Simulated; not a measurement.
# OH, a composed functional: a self-consistent calculation at fixed positions

Program: an electronic-structure code (development build), plane waves with its own PAW datasets. The system is an isolated atom, molecule or cluster in a periodic box.

## Input

Lengths are in Å, energies in eV and positions fractional. Keys for the starting density, mixing and convergence are left out.

```yaml
crystal:
  lattice:
    - [8.148024, 0.0, 0.0]
    - [0.0, 8.455919, 0.0]
    - [0.0, 0.0, 8.942322]
  atoms:
    - { symbol: O, position: [0.496182289, 0.516571071, 0.44823957], spin: 1.0 }
    - { symbol: H, position: [0.503817711, 0.483428929, 0.55176043] }
kpoints:
  mp_grid: { grid: [1, 1, 1], shift: [0.0, 0.0, 0.0] }
magnetization:
  spin_polarized: true
scf:
  occupations: { method: fermi_dirac }
hamiltonian:
  pseudopotentials: { kind: paw }
  xc:
    exchange: { pbe: { weight: 1.0, kappa: 0.956, mu: 0.1143 } }
    correlation: { pbe: { weight: 1.0, beta: 0.0723 } }
basis:
  ecutwfc: 420
```

## Result

- Free energy: -570.8976 eV per cell, -285.4488 eV per atom (its zero depends on the PAW datasets)
- Energy extrapolated to zero smearing: -570.8800 eV per cell
- Valence electrons: 7
- k-points at the start of the run: 1
- Spin: collinear
- Total spin moment of the cell: about 1.0 μB

Electrons near each atom are the smooth valence density's integral over a sphere (radii in Å: O 0.95, H 0.66). The spheres may overlap, only waves up to 11 Å⁻¹ are summed, and the values aren't ionic charges. The spin moments are the program's own, from other spheres that don't overlap.

| Atom | Electrons | Spin moment, μB |
|---|---|---|
| O 1 | 5.48 | 0.32 |
| H 2 | 1.05 | -0.01 |

Long-wave Fourier components of the smooth valence density, as its integral over the cell times exp(-iG·r), in electrons:

| h k l | d, Å | Re | Im |
|---|---|---|---|
| 0 0 1 | 8.942 | -6.35 | -1.74 |
| 0 1 0 | 8.456 | -6.62 | 0.56 |
| 1 0 0 | 8.148 | -6.62 | -0.13 |
| 0 1 1 | 6.144 | 6.22 | 1.13 |
| 0 1 -1 | 6.144 | 5.80 | -2.15 |
| 1 0 1 | 6.023 | 5.96 | 1.76 |
| 1 0 -1 | 6.023 | 6.08 | -1.53 |
| 1 1 0 | 5.867 | 6.23 | -0.41 |
| 1 -1 0 | 5.867 | 6.32 | 0.66 |
| 1 1 1 | 4.906 | -5.80 | -1.18 |
| 1 1 -1 | 4.906 | -5.53 | 1.92 |
| 1 -1 1 | 4.906 | -5.49 | -2.16 |
| 1 -1 -1 | 4.906 | -6.01 | 0.97 |
| 0 0 2 | 4.471 | 4.71 | 2.88 |

This state isn't known to be the ground state.
